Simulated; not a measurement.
# Se2TbRb, HSE06: a self-consistent calculation at fixed positions

Program: an electronic-structure code (development build), plane waves with its own PAW datasets. The cell is a known structure type with other elements put in, at an estimated volume. It was generated, and needn't be a real material.

## Input

Lengths are in Å, energies in eV and positions fractional. Keys for the starting density, mixing and convergence are left out.

```yaml
crystal:
  lattice:
    - [4.43974796, 0.0, 0.0]
    - [-2.21987398, 3.8449367, 0.0]
    - [0.0, -2.56328742, 7.91839715]
  atoms:
    - { symbol: Se, position: [0.2351, 0.4702, 0.7053] }
    - { symbol: Se, position: [0.7649, 0.5298, 0.2947] }
    - { symbol: Tb, position: [0.5, 0.0, 0.5], spin: 6.0 }
    - { symbol: Rb, position: [0.0, 0.0, 0.0] }
kpoints:
  mp_grid: { grid: [5, 5, 3], shift: [0, 0, 0] }
magnetization:
  spin_polarized: true
scf:
  occupations: { method: fermi_dirac }
hamiltonian:
  pseudopotentials: { kind: paw }
  xc: hse06
basis:
  ecutwfc: 420
```

## Result

- Free energy: -24163.8481 eV per cell, -6040.9620 eV per atom (its zero depends on the PAW datasets)
- Energy extrapolated to zero smearing: -24163.8481 eV per cell
- Valence electrons: 60
- k-points at the start of the run: 24
- Spin: collinear
- Total spin moment of the cell: about 6.0 μB

Electrons near each atom are the smooth valence density's integral over a sphere (radii in Å: Se 1.40, Tb 1.40, Rb 1.40). The spheres may overlap, only waves up to 11 Å⁻¹ are summed, and the values aren't ionic charges. The spin moments are the program's own, from other spheres that don't overlap.

| Atom | Electrons | Spin moment, μB |
|---|---|---|
| Se 1 | 15.07 | -0.03 |
| Se 2 | 15.07 | -0.03 |
| Tb 3 | 16.46 | 6.02 |
| Rb 4 | 7.47 | 0.00 |

Long-wave Fourier components of the smooth valence density, as its integral over the cell times exp(-iG·r), in electrons:

| h k l | d, Å | Re | Im |
|---|---|---|---|
| 0 0 1 | 7.918 | -17.8 | 0.00 |
| 0 0 2 | 3.959 | -2.50 | 0.00 |
| 1 0 0 | 3.796 | -5.54 | 0.00 |
| 1 -1 0 | 3.796 | -5.54 | 0.00 |
| 0 1 -1 | 3.796 | -5.54 | 0.00 |
| 1 0 -1 | 3.658 | -5.98 | 0.00 |
| 1 -1 1 | 3.658 | -5.98 | 0.00 |
| 0 1 0 | 3.658 | -5.98 | 0.00 |
| 1 0 1 | 3.228 | 37.9 | 0.00 |
| 1 -1 -1 | 3.228 | 37.9 | 0.00 |
| 0 1 -2 | 3.228 | 37.9 | 0.00 |
| 0 1 1 | 2.989 | 2.61 | 0.00 |
| 1 0 -2 | 2.989 | 2.61 | 0.00 |
| 1 -1 2 | 2.989 | 2.61 | 0.00 |

This state isn't known to be the ground state. A hybrid can settle in a wrong state on a partly filled d or f shell, so these values are doubtful.
